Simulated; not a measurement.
# Na2O2Hg, PBE: a self-consistent calculation at fixed positions

Program: an electronic-structure code (development build), plane waves with its own PAW datasets. The cell is strained, with displaced atoms. It was generated, and needn't be a real material.

## Input

Lengths are in Å, energies in eV and positions fractional. Keys for the starting density, mixing and convergence are left out.

```yaml
crystal:
  lattice:
    - [0.00603, 3.37773, 0.000605]
    - [3.391815, 0.00603, -0.002824]
    - [1.704425, 1.690702, -6.56064]
  atoms:
    - { symbol: Na, position: [0.276394, 0.382041, 0.369648] }
    - { symbol: Na, position: [0.699703, 0.637819, 0.615617] }
    - { symbol: O, position: [0.110278, 0.102287, 0.695] }
    - { symbol: O, position: [0.880804, 0.882362, 0.289223] }
    - { symbol: Hg, position: [0.936253, 0.021017, 0.988582] }
kpoints:
  mp_grid: { grid: [6, 6, 3], shift: [0.0, 0.0, 0.5] }
magnetization:
  spin_polarized: false
scf:
  occupations: { method: methfessel_paxton, width: 0.0281 }
  lower_state_search: "off"
hamiltonian:
  pseudopotentials: { kind: paw }
  xc: pbe
basis:
  ecutwfc: 420
```

## Result

- Free energy: -17921.1418 eV per cell, -3584.2284 eV per atom (its zero depends on the PAW datasets)
- Energy extrapolated to zero smearing: -17921.1418 eV per cell
- Valence electrons: 50
- k-points at the start of the run: 56
- Spin: not polarised

Electrons near each atom are the smooth valence density's integral over a sphere (radii in Å: Na 1.40, O 0.95, Hg 1.40). The spheres may overlap, only waves up to 11 Å⁻¹ are summed, and the values aren't ionic charges.

| Atom | Electrons |
|---|---|
| Na 1 | 8.53 |
| Na 2 | 8.52 |
| O 3 | 5.66 |
| O 4 | 5.63 |
| Hg 5 | 18.88 |

Long-wave Fourier components of the smooth valence density, as the integral over the cell of the density times exp(-iG·r), in electrons:

| h k l | d, Å | Re | Im |
|---|---|---|---|
| 0 0 1 | 6.559 | 2.59 | 0.55 |
| 0 1 1 | 3.285 | 16.9 | -0.44 |
| 0 1 0 | 3.283 | 11.0 | -0.81 |
| 0 0 2 | 3.280 | 5.52 | 1.14 |
| 1 0 0 | 3.271 | 16.1 | 5.15 |
| 1 0 1 | 3.271 | 8.81 | 5.50 |
| 0 1 2 | 2.682 | 12.0 | -0.84 |
| 0 1 -1 | 2.678 | 16.7 | -3.65 |
| 1 0 -1 | 2.674 | 14.3 | 4.09 |
| 1 0 2 | 2.673 | 13.5 | 6.83 |
| 1 1 1 | 2.398 | 27.6 | 4.84 |
| 1 -1 0 | 2.389 | 26.1 | 6.29 |
| 1 1 2 | 2.253 | -6.14 | 1.81 |
| 1 1 0 | 2.251 | 3.70 | 2.42 |

This state isn't known to be the ground state.
